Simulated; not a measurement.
# FeF6Rb2Na, a composed functional: a self-consistent calculation at fixed positions

Program: an electronic-structure code (development build), plane waves with its own PAW datasets. The cell matches entry 1518172 of the Crystallography Open Database, at 1.007 times its volume per atom.

## Input

Lengths are in Å, energies in eV and positions fractional. Keys for the starting density, mixing and convergence are left out.

```yaml
crystal:
  lattice:
    - [0.0, 4.241262, 4.241262]
    - [4.241262, 0.0, 4.241262]
    - [4.241262, 4.241262, 0.0]
  atoms:
    - { symbol: Fe, position: [0.0, 0.0, 0.0] }
    - { symbol: F, position: [0.7716, 0.2284, 0.2284] }
    - { symbol: F, position: [0.2284, 0.7716, 0.2284] }
    - { symbol: F, position: [0.2284, 0.7716, 0.7716] }
    - { symbol: F, position: [0.7716, 0.2284, 0.7716] }
    - { symbol: F, position: [0.2284, 0.2284, 0.7716] }
    - { symbol: F, position: [0.7716, 0.7716, 0.2284] }
    - { symbol: Rb, position: [0.25, 0.25, 0.25] }
    - { symbol: Rb, position: [0.75, 0.75, 0.75] }
    - { symbol: Na, position: [0.5, 0.5, 0.5] }
kpoints:
  mp_grid: { grid: [4, 4, 4], shift: [0.0, 0.0, 0.0] }
magnetization:
  spin_polarized: false
scf:
  occupations: { method: fermi_dirac }
  lower_state_search: "off"
hamiltonian:
  pseudopotentials: { kind: paw }
  xc: { exchange: { slater: 0.48, pbe: 0.52 }, correlation: pbe }
basis:
  ecutwfc: 420
```

## Result

- Free energy: -17100.0231 eV per cell, -1710.0023 eV per atom (its zero depends on the PAW datasets)
- Energy extrapolated to zero smearing: -17099.8897 eV per cell
- Valence electrons: 85
- k-points at the start of the run: 8
- Spin: not polarised

Electrons near each atom are the smooth valence density's integral over a sphere (radii in Å: Fe 1.40, F 0.96, Rb 1.40, Na 1.40). The spheres may overlap, only waves up to 11 Å⁻¹ are summed, and the values aren't ionic charges.

| Atom | Electrons |
|---|---|
| Fe 1 | 16.34 |
| F 2 | 6.66 |
| F 3 | 6.66 |
| F 4 | 6.66 |
| F 5 | 6.66 |
| F 6 | 6.66 |
| F 7 | 6.66 |
| Rb 8 | 7.45 |
| Rb 9 | 7.45 |
| Na 10 | 8.39 |

Long-wave Fourier components of the smooth valence density, as its integral over the cell times exp(-iG·r), in electrons:

| h k l | d, Å | Re | Im |
|---|---|---|---|
| 0 0 1 | 4.897 | 11.1 | 0.00 |
| 0 1 0 | 4.897 | 11.1 | 0.00 |
| 1 0 0 | 4.897 | 11.1 | 0.00 |
| 1 1 1 | 4.897 | 11.1 | 0.00 |
| 0 1 1 | 4.241 | 21.7 | 0.00 |
| 1 0 1 | 4.241 | 21.7 | 0.00 |
| 1 1 0 | 4.241 | 21.7 | 0.00 |
| 0 1 -1 | 2.999 | 16.0 | 0.00 |
| 1 0 -1 | 2.999 | 16.0 | 0.00 |
| 1 1 2 | 2.999 | 16.0 | 0.00 |
| 1 2 1 | 2.999 | 16.0 | 0.00 |
| 1 -1 0 | 2.999 | 16.0 | 0.00 |
| 2 1 1 | 2.999 | 16.0 | 0.00 |
| 1 1 -1 | 2.558 | 2.74 | 0.00 |

This state isn't known to be the ground state.
